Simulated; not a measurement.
# Ge2O10Na2Ta2, a composed functional: a self-consistent calculation at fixed positions

Program: an electronic-structure code (development build), plane waves with its own PAW datasets. The cell is strained, with displaced atoms. It was generated, and needn't be a real material.

## Input

Lengths are in Å, energies in eV and positions fractional. Keys for the starting density, mixing and convergence are left out.

```yaml
crystal:
  lattice:
    - [3.486499, 4.548241, 0.084093]
    - [3.38085, -4.467144, 0.041054]
    - [2.99755, 0.004435, -6.546271]
  atoms:
    - { symbol: Ge, position: [0.317263, 0.685902, 0.759547] }
    - { symbol: Ge, position: [0.68837, 0.325542, 0.233989] }
    - { symbol: O, position: [0.314382, 0.892277, 0.890333] }
    - { symbol: O, position: [0.092383, 0.693086, 0.616396] }
    - { symbol: O, position: [0.691788, 0.10618, 0.10476] }
    - { symbol: O, position: [0.895267, 0.304571, 0.386452] }
    - { symbol: Na, position: [0.322035, 0.673903, 0.24801] }
    - { symbol: Na, position: [0.671832, 0.318978, 0.759109] }
    - { symbol: O, position: [0.069249, 0.960331, 0.234435] }
    - { symbol: O, position: [0.952326, 0.055569, 0.741177] }
    - { symbol: Ta, position: [0.006552, 0.011343, 0.995561] }
    - { symbol: Ta, position: [0.998633, 0.989516, 0.49217] }
    - { symbol: O, position: [0.653272, 0.765643, 0.584734] }
    - { symbol: O, position: [0.237158, 0.359853, 0.924048] }
    - { symbol: O, position: [0.367371, 0.257179, 0.413216] }
    - { symbol: O, position: [0.746816, 0.628901, 0.101192] }
kpoints:
  mp_grid: { grid: [4, 4, 3], shift: [0.0, 0.0, 0.5] }
magnetization:
  spin_polarized: false
scf:
  occupations: { method: fermi_dirac }
  lower_state_search: "off"
hamiltonian:
  pseudopotentials: { kind: paw }
  xc: { exchange: pbe, correlation: vwn5 }
basis:
  ecutwfc: 420
```

## Result

- Free energy: -37459.1430 eV per cell, -2341.1964 eV per atom (its zero depends on the PAW datasets)
- Energy extrapolated to zero smearing: -37459.1430 eV per cell
- Valence electrons: 132
- k-points at the start of the run: 26
- Spin: not polarised

Electrons near each atom are the smooth valence density's integral over a sphere (radii in Å: Ge 1.40, O 0.95, Na 1.40, Ta 1.40). The spheres may overlap, only waves up to 11 Å⁻¹ are summed, and the values aren't ionic charges.

| Atom | Electrons |
|---|---|
| Ge 1 | 14.60 |
| Ge 2 | 15.14 |
| O 3 | 5.89 |
| O 4 | 5.80 |
| O 5 | 5.86 |
| O 6 | 5.80 |
| Na 7 | 8.28 |
| Na 8 | 8.27 |
| O 9 | 6.00 |
| O 10 | 5.92 |
| Ta 11 | 12.10 |
| Ta 12 | 12.19 |
| O 13 | 5.80 |
| O 14 | 5.85 |
| O 15 | 5.75 |
| O 16 | 5.92 |

Long-wave Fourier components of the smooth valence density, as its integral over the cell times exp(-iG·r), in electrons:

| h k l | d, Å | Re | Im |
|---|---|---|---|
| 0 0 1 | 6.600 | 2.93 | -0.88 |
| 1 0 0 | 5.223 | 11.7 | -0.03 |
| 0 1 0 | 5.101 | 10.8 | -0.75 |
| 1 0 1 | 4.958 | 10.9 | -0.85 |
| 0 1 1 | 4.888 | -13.7 | -0.34 |
| 1 -1 0 | 4.507 | 0.21 | -0.54 |
| 1 -1 -1 | 3.737 | 8.19 | 1.43 |
| 1 -1 1 | 3.706 | -12.7 | -0.80 |
| 1 0 -1 | 3.568 | -17.6 | -1.00 |
| 0 1 -1 | 3.515 | 16.2 | -3.52 |
| 1 1 1 | 3.421 | 0.56 | -3.19 |
| 1 0 2 | 3.322 | 36.9 | -0.97 |
| 0 1 2 | 3.312 | 34.0 | -1.21 |
| 0 0 2 | 3.300 | -16.8 | -1.12 |

This state isn't known to be the ground state.
